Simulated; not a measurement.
# Cs2H6B6, PBE: a self-consistent calculation at fixed positions

Program: an electronic-structure code (development build), plane waves with its own PAW datasets. The cell is strained, with displaced atoms. It was generated, and needn't be a real material.

## Input

Lengths are in Å, energies in eV and positions fractional. Keys for the starting density, mixing and convergence are left out.

```yaml
crystal:
  lattice:
    - [0.133708, 4.829827, 4.9158]
    - [4.882409, 0.120947, 4.928561]
    - [4.914451, 4.874629, 0.088905]
  atoms:
    - { symbol: Cs, position: [0.225724, 0.260121, 0.254188] }
    - { symbol: Cs, position: [0.766508, 0.744152, 0.741006] }
    - { symbol: H, position: [0.740567, 0.260364, 0.23294] }
    - { symbol: H, position: [0.243647, 0.764702, 0.23776] }
    - { symbol: H, position: [0.24583, 0.768389, 0.746591] }
    - { symbol: H, position: [0.750468, 0.239397, 0.771858] }
    - { symbol: H, position: [0.244895, 0.239187, 0.754569] }
    - { symbol: H, position: [0.755561, 0.74643, 0.251834] }
    - { symbol: B, position: [0.895326, 0.117951, 0.123308] }
    - { symbol: B, position: [0.117568, 0.859098, 0.141488] }
    - { symbol: B, position: [0.14274, 0.858664, 0.873456] }
    - { symbol: B, position: [0.878133, 0.12052, 0.873746] }
    - { symbol: B, position: [0.111275, 0.13317, 0.877137] }
    - { symbol: B, position: [0.866393, 0.874991, 0.139393] }
kpoints:
  mp_grid: { grid: [3, 3, 3], shift: [0.5, 0.0, 0.5] }
magnetization:
  spin_polarized: false
scf:
  occupations: { method: fermi_dirac }
  lower_state_search: "off"
hamiltonian:
  pseudopotentials: { kind: paw }
  xc: pbe
basis:
  ecutwfc: 420
```

## Result

- Free energy: -12375.3315 eV per cell, -883.9522 eV per atom (its zero depends on the PAW datasets)
- Energy extrapolated to zero smearing: -12375.3315 eV per cell
- Valence electrons: 42
- k-points at the start of the run: 14
- Spin: not polarised

Electrons near each atom are the smooth valence density's integral over a sphere (radii in Å: Cs 1.40, H 0.66, B 1.15). The spheres may overlap, only waves up to 11 Å⁻¹ are summed, and the values aren't ionic charges.

| Atom | Electrons |
|---|---|
| Cs 1 | 6.69 |
| Cs 2 | 6.69 |
| H 3 | 0.76 |
| H 4 | 0.88 |
| H 5 | 0.90 |
| H 6 | 0.86 |
| H 7 | 0.80 |
| H 8 | 0.80 |
| B 9 | 3.78 |
| B 10 | 3.79 |
| B 11 | 3.56 |
| B 12 | 3.71 |
| B 13 | 3.71 |
| B 14 | 3.57 |

Long-wave Fourier components of the smooth valence density, as its integral over the cell times exp(-iG·r), in electrons:

| h k l | d, Å | Re | Im |
|---|---|---|---|
| 1 1 1 | 5.713 | 10.5 | -0.06 |
| 0 0 1 | 5.577 | 9.89 | -0.30 |
| 0 1 0 | 5.525 | 9.68 | 0.36 |
| 1 0 0 | 5.506 | 12.2 | -0.08 |
| 1 1 0 | 4.877 | -0.40 | -0.14 |
| 0 1 1 | 4.829 | -0.44 | -0.28 |
| 1 0 1 | 4.789 | -0.43 | -0.68 |
| 1 2 1 | 3.467 | 9.41 | 0.38 |
| 1 1 2 | 3.460 | 9.29 | 0.08 |
| 2 1 1 | 3.443 | 9.61 | -0.12 |
| 1 0 -1 | 3.397 | 9.14 | 0.34 |
| 0 1 -1 | 3.391 | 8.75 | -0.42 |
| 1 -1 0 | 3.344 | 8.82 | 0.33 |
| 2 2 1 | 2.972 | 2.64 | -0.02 |

This state isn't known to be the ground state.
